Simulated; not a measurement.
# Hg2Cl8PdRb2, PBEsol: a self-consistent calculation at fixed positions

Program: an electronic-structure code (development build), plane waves with its own PAW datasets. The cell is strained, with displaced atoms. It was generated, and needn't be a real material.

## Input

Lengths are in Å, energies in eV and positions fractional. Keys for the starting density, mixing and convergence are left out.

```yaml
crystal:
  lattice:
    - [5.73277, 3.42105, 0.124137]
    - [5.681158, -3.334398, -0.009204]
    - [3.254175, -0.155345, -8.81532]
  atoms:
    - { symbol: Hg, position: [0.114297, 0.124831, 0.624278] }
    - { symbol: Hg, position: [0.859655, 0.864263, 0.409635] }
    - { symbol: Cl, position: [0.933919, 0.926785, 0.695429] }
    - { symbol: Cl, position: [0.051136, 0.108335, 0.306114] }
    - { symbol: Cl, position: [0.904467, 0.37491, 0.864195] }
    - { symbol: Cl, position: [0.634464, 0.111594, 0.129803] }
    - { symbol: Cl, position: [0.104207, 0.619256, 0.136431] }
    - { symbol: Cl, position: [0.389985, 0.881252, 0.86752] }
    - { symbol: Pd, position: [0.007903, 0.98288, 0.002815] }
    - { symbol: Rb, position: [0.371666, 0.36404, 0.827702] }
    - { symbol: Rb, position: [0.642563, 0.602616, 0.168884] }
    - { symbol: Cl, position: [0.341958, 0.348267, 0.501611] }
    - { symbol: Cl, position: [0.686042, 0.643506, 0.509714] }
kpoints:
  mp_grid: { grid: [3, 3, 2], shift: [0.5, 0.5, 0.5] }
magnetization:
  spin_polarized: false
scf:
  occupations: { method: fermi_dirac, width: 0.0221 }
  lower_state_search: "off"
hamiltonian:
  pseudopotentials: { kind: paw }
  xc: pbesol
basis:
  ecutwfc: 420
```

## Result

- Free energy: -49175.0840 eV per cell, -3782.6988 eV per atom (its zero depends on the PAW datasets)
- Energy extrapolated to zero smearing: -49175.0840 eV per cell
- Valence electrons: 132
- k-points at the start of the run: 9
- Spin: not polarised

Electrons near each atom are the smooth valence density's integral over a sphere (radii in Å: Hg 1.40, Cl 1.28, Pd 1.40, Rb 1.40). The spheres may overlap, only waves up to 11 Å⁻¹ are summed, and the values aren't ionic charges.

| Atom | Electrons |
|---|---|
| Hg 1 | 18.85 |
| Hg 2 | 18.75 |
| Cl 3 | 6.53 |
| Cl 4 | 6.21 |
| Cl 5 | 6.23 |
| Cl 6 | 6.23 |
| Cl 7 | 6.29 |
| Cl 8 | 6.21 |
| Pd 9 | 17.46 |
| Rb 10 | 7.48 |
| Rb 11 | 7.47 |
| Cl 12 | 6.17 |
| Cl 13 | 6.37 |

Long-wave Fourier components of the smooth valence density, as its integral over the cell times exp(-iG·r), in electrons:

| h k l | d, Å | Re | Im |
|---|---|---|---|
| 0 0 1 | 8.842 | -4.43 | 3.39 |
| 1 0 0 | 5.790 | 37.0 | 2.94 |
| 0 1 0 | 5.645 | 32.0 | 0.17 |
| 1 1 1 | 5.485 | 35.0 | -0.25 |
| 1 1 0 | 5.372 | 12.4 | 0.62 |
| 0 1 1 | 5.291 | 14.5 | 2.94 |
| 1 0 1 | 5.209 | 15.5 | -2.08 |
| 1 0 -1 | 4.546 | -23.3 | -5.28 |
| 0 0 2 | 4.421 | 14.9 | -2.73 |
| 0 1 -1 | 4.360 | -19.2 | -3.47 |
| 1 1 2 | 4.174 | -9.68 | 2.58 |
| 1 1 -1 | 4.028 | -0.22 | -2.26 |
| 0 1 2 | 3.903 | 0.51 | 5.69 |
| 1 0 2 | 3.794 | 0.49 | 0.93 |

This state isn't known to be the ground state.
